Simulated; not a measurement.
# Cs2Zr2Cu2Se6, PBE: a self-consistent calculation at fixed positions

Program: an electronic-structure code (development build), plane waves with its own PAW datasets. The cell is strained, with displaced atoms. It was generated, and needn't be a real material.

## Input

Lengths are in Å, energies in eV and positions fractional. Keys for the starting density, mixing and convergence are left out.

```yaml
crystal:
  lattice:
    - [3.956128, -0.035669, -0.150702]
    - [2.050448, -8.101491, -0.102937]
    - [0.394421, -0.035578, -10.5324]
  atoms:
    - { symbol: Cs, position: [0.757917, 0.51213, 0.755766] }
    - { symbol: Cs, position: [0.275838, 0.484879, 0.258232] }
    - { symbol: Zr, position: [0.010115, 0.013205, 0.999846] }
    - { symbol: Zr, position: [0.023535, 0.993381, 0.504612] }
    - { symbol: Cu, position: [0.414432, 0.070325, 0.747586] }
    - { symbol: Cu, position: [0.526862, 0.9084, 0.243689] }
    - { symbol: Se, position: [0.362999, 0.229115, 0.945325] }
    - { symbol: Se, position: [0.596137, 0.755962, 0.45175] }
    - { symbol: Se, position: [0.626771, 0.777036, 0.044485] }
    - { symbol: Se, position: [0.408366, 0.232064, 0.529227] }
    - { symbol: Se, position: [0.035028, 0.876243, 0.751625] }
    - { symbol: Se, position: [0.901064, 0.113545, 0.26183] }
kpoints:
  mp_grid: { grid: [5, 3, 2], shift: [0.0, 0.0, 0.0] }
magnetization:
  spin_polarized: false
scf:
  occupations: { method: fermi_dirac }
  lower_state_search: "off"
hamiltonian:
  pseudopotentials: { kind: paw }
  xc: pbe
basis:
  ecutwfc: 420
```

## Result

- Free energy: -65786.9643 eV per cell, -5482.2470 eV per atom (its zero depends on the PAW datasets)
- Energy extrapolated to zero smearing: -65786.9497 eV per cell
- Valence electrons: 176
- k-points at the start of the run: 16
- Spin: not polarised

Electrons near each atom are the smooth valence density's integral over a sphere (radii in Å: Cs 1.40, Zr 1.40, Cu 1.40, Se 1.40). The spheres may overlap, only waves up to 11 Å⁻¹ are summed, and the values aren't ionic charges.

| Atom | Electrons |
|---|---|
| Cs 1 | 6.70 |
| Cs 2 | 6.69 |
| Zr 3 | 9.83 |
| Zr 4 | 9.83 |
| Cu 5 | 18.47 |
| Cu 6 | 18.52 |
| Se 7 | 15.13 |
| Se 8 | 15.07 |
| Se 9 | 15.10 |
| Se 10 | 15.04 |
| Se 11 | 15.11 |
| Se 12 | 15.09 |

Long-wave Fourier components of the smooth valence density, as its integral over the cell times exp(-iG·r), in electrons:

| h k l | d, Å | Re | Im |
|---|---|---|---|
| 0 0 1 | 10.510 | -1.21 | -0.48 |
| 0 1 0 | 8.083 | 66.9 | 2.28 |
| 0 1 1 | 6.425 | 14.0 | 1.64 |
| 0 1 -1 | 6.389 | -10.4 | -0.23 |
| 0 0 2 | 5.255 | -8.84 | 5.39 |
| 0 1 2 | 4.417 | -12.0 | -4.93 |
| 0 1 -2 | 4.394 | -21.2 | -1.73 |
| 0 2 0 | 4.041 | -6.37 | 0.97 |
| 1 1 0 | 3.850 | -29.4 | -4.95 |
| 1 0 0 | 3.819 | -30.6 | -2.78 |
| 0 2 1 | 3.779 | 7.55 | 5.67 |
| 0 2 -1 | 3.765 | -5.50 | -0.24 |
| 1 1 1 | 3.706 | -18.7 | -4.56 |
| 1 0 1 | 3.675 | 24.1 | 6.12 |

This state isn't known to be the ground state.
